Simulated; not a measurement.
# S4ZnIn2, PBE0: a self-consistent calculation at fixed positions

Program: an electronic-structure code (development build), plane waves with its own PAW datasets. The cell is strained, with displaced atoms. It was generated, and needn't be a real material.

## Input

Lengths are in Å, energies in eV and positions fractional. Keys for the starting density, mixing and convergence are left out.

```yaml
crystal:
  lattice:
    - [3.759902, -0.012316, -0.035714]
    - [-1.890618, 3.223054, 0.011002]
    - [-1.998102, 1.053056, 12.061115]
  atoms:
    - { symbol: S, position: [0.44036, 0.525604, 0.375995] }
    - { symbol: S, position: [0.278447, 0.699842, 0.88306] }
    - { symbol: S, position: [0.880027, 0.140727, 0.615186] }
    - { symbol: S, position: [0.050773, 0.963638, 0.121515] }
    - { symbol: Zn, position: [0.397212, 0.597058, 0.187715] }
    - { symbol: In, position: [0.156916, 0.826767, 0.498125] }
    - { symbol: In, position: [0.944783, 0.07046, 0.808941] }
kpoints:
  mp_grid: { grid: [4, 4, 1], shift: [0, 0, 0] }
magnetization:
  spin_polarized: false
scf:
  occupations: { method: gaussian, width: 0.0268 }
hamiltonian:
  pseudopotentials: { kind: paw }
  xc: pbe0
basis:
  ecutwfc: 420
```

## Result

The hybrid ran on the mesh above. Its free energy and density were then corrected to a 6×6×2 mesh, by adding the change that a PBE run showed between the two meshes.

- Free energy: -18135.7960 eV per cell, -2590.8280 eV per atom (its zero depends on the PAW datasets)
- Valence electrons: 62
- k-points at the start of the run: 10
- Spin: not polarised

Electrons near each atom are the smooth valence density's integral over a sphere (radii in Å: S 1.32, Zn 1.40, In 1.40). The spheres may overlap, only waves up to 11 Å⁻¹ are summed, and the values aren't ionic charges.

| Atom | Electrons |
|---|---|
| S 1 | 5.41 |
| S 2 | 5.57 |
| S 3 | 5.54 |
| S 4 | 5.45 |
| Zn 5 | 11.61 |
| In 6 | 11.44 |
| In 7 | 11.85 |

Long-wave Fourier components of the smooth valence density, as its integral over the cell times exp(-iG·r), in electrons:

| h k l | d, Å | Re | Im |
|---|---|---|---|
| 0 0 1 | 12.044 | -3.39 | 0.15 |
| 0 0 2 | 6.022 | -3.32 | -0.15 |
| 0 0 3 | 4.015 | -26.3 | -0.33 |
| 1 -1 -1 | 3.246 | 5.88 | 11.6 |
| 1 0 0 | 3.218 | 6.70 | -12.1 |
| 0 1 0 | 3.205 | 4.73 | 10.3 |
| 1 0 -1 | 3.196 | 5.87 | -12.4 |
| 1 -1 0 | 3.196 | 6.71 | 11.2 |
| 0 1 1 | 3.165 | 6.49 | 11.4 |
| 1 -1 -2 | 3.076 | -10.4 | -15.5 |
| 0 1 -1 | 3.035 | -9.67 | -15.8 |
| 1 0 1 | 3.029 | -10.2 | 15.9 |
| 0 0 4 | 3.011 | -2.24 | 0.99 |
| 1 0 -2 | 2.974 | 4.49 | -6.84 |

This state isn't known to be the ground state.
